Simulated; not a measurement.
# F6PtMn, PBE +U: a self-consistent calculation at fixed positions

Program: an electronic-structure code (development build), plane waves with its own PAW datasets. The cell is strained, with displaced atoms. It was generated, and needn't be a real material.

## Input

Lengths are in Å, energies in eV and positions fractional. Keys for the starting density, mixing and convergence are left out.

```yaml
crystal:
  lattice:
    - [5.096777, -0.043424, 0.023673]
    - [-2.585995, 4.426723, -0.011248]
    - [0.047131, -2.936037, 4.809785]
  atoms:
    - { symbol: F, position: [0.259935, 0.892887, 0.728325] }
    - { symbol: F, position: [0.873867, 0.101855, 0.767794] }
    - { symbol: F, position: [0.608493, 0.438463, 0.754082] }
    - { symbol: F, position: [0.761794, 0.089842, 0.23169] }
    - { symbol: F, position: [0.158641, 0.904485, 0.245897] }
    - { symbol: F, position: [0.305982, 0.4987, 0.268561] }
    - { symbol: Pt, position: [0.96965, 0.964929, 0.956237] }
    - { symbol: Mn, position: [0.489177, 0.988017, 0.50957] }
kpoints:
  mp_grid: { grid: [4, 5, 4], shift: [0.0, 0.0, 0.5] }
magnetization:
  spin_polarized: true
scf:
  occupations: { method: gaussian, width: 0.0376 }
hamiltonian:
  pseudopotentials: { kind: paw }
  xc: pbe
  hubbard:
    projectors: all-electron-ortho-atomic
    sites: [{ species: Mn, l: d, u: 3.29, j: 0.68 }]
basis:
  ecutwfc: 420
```

## Result

- Free energy: -21266.2084 eV per cell, -2658.2761 eV per atom (its zero depends on the PAW datasets)
- Energy extrapolated to zero smearing: -21266.2082 eV per cell
- Valence electrons: 75
- k-points at the start of the run: 40
- Spin: collinear
- Total spin moment of the cell: about 5.0 μB

Electrons near each atom are the smooth valence density's integral over a sphere (radii in Å: F 0.96, Pt 1.40, Mn 1.40). The spheres may overlap, only waves up to 11 Å⁻¹ are summed, and the values aren't ionic charges. The spin moments are the program's own, from other spheres that don't overlap.

| Atom | Electrons | Spin moment, μB |
|---|---|---|
| F 1 | 6.82 | 0.05 |
| F 2 | 6.93 | 0.03 |
| F 3 | 6.76 | 0.07 |
| F 4 | 6.74 | 0.04 |
| F 5 | 6.71 | 0.03 |
| F 6 | 6.72 | 0.04 |
| Pt 7 | 17.70 | 0.28 |
| Mn 8 | 15.35 | 3.39 |

Eigenvalues of the Hubbard occupation matrices (spin up; spin down):

- Mn 8 3d: 0.66 0.95 0.99 0.99 1.00; 0.05 0.06 0.07 0.11 0.16

Long-wave Fourier components of the smooth valence density, as its integral over the cell times exp(-iG·r), in electrons:

| h k l | d, Å | Re | Im |
|---|---|---|---|
| 0 0 1 | 4.810 | 1.45 | 4.43 |
| 1 -1 0 | 4.238 | 0.25 | 0.82 |
| 0 1 -1 | 4.212 | 0.39 | -3.40 |
| 1 0 0 | 4.200 | 2.06 | -1.09 |
| 1 -1 1 | 3.797 | 32.3 | 3.80 |
| 0 1 0 | 3.760 | 31.5 | 1.66 |
| 1 0 -1 | 3.730 | 31.2 | 5.53 |
| 1 0 1 | 2.796 | 13.4 | 4.67 |
| 0 1 -2 | 2.790 | 11.1 | 3.21 |
| 1 -1 -1 | 2.790 | 11.8 | -2.18 |
| 1 -2 1 | 2.563 | 3.71 | 1.48 |
| 2 -1 0 | 2.548 | 7.58 | 6.56 |
| 1 1 -1 | 2.526 | 7.17 | 0.31 |
| 1 -1 2 | 2.429 | -2.71 | 6.78 |

This state isn't known to be the ground state.
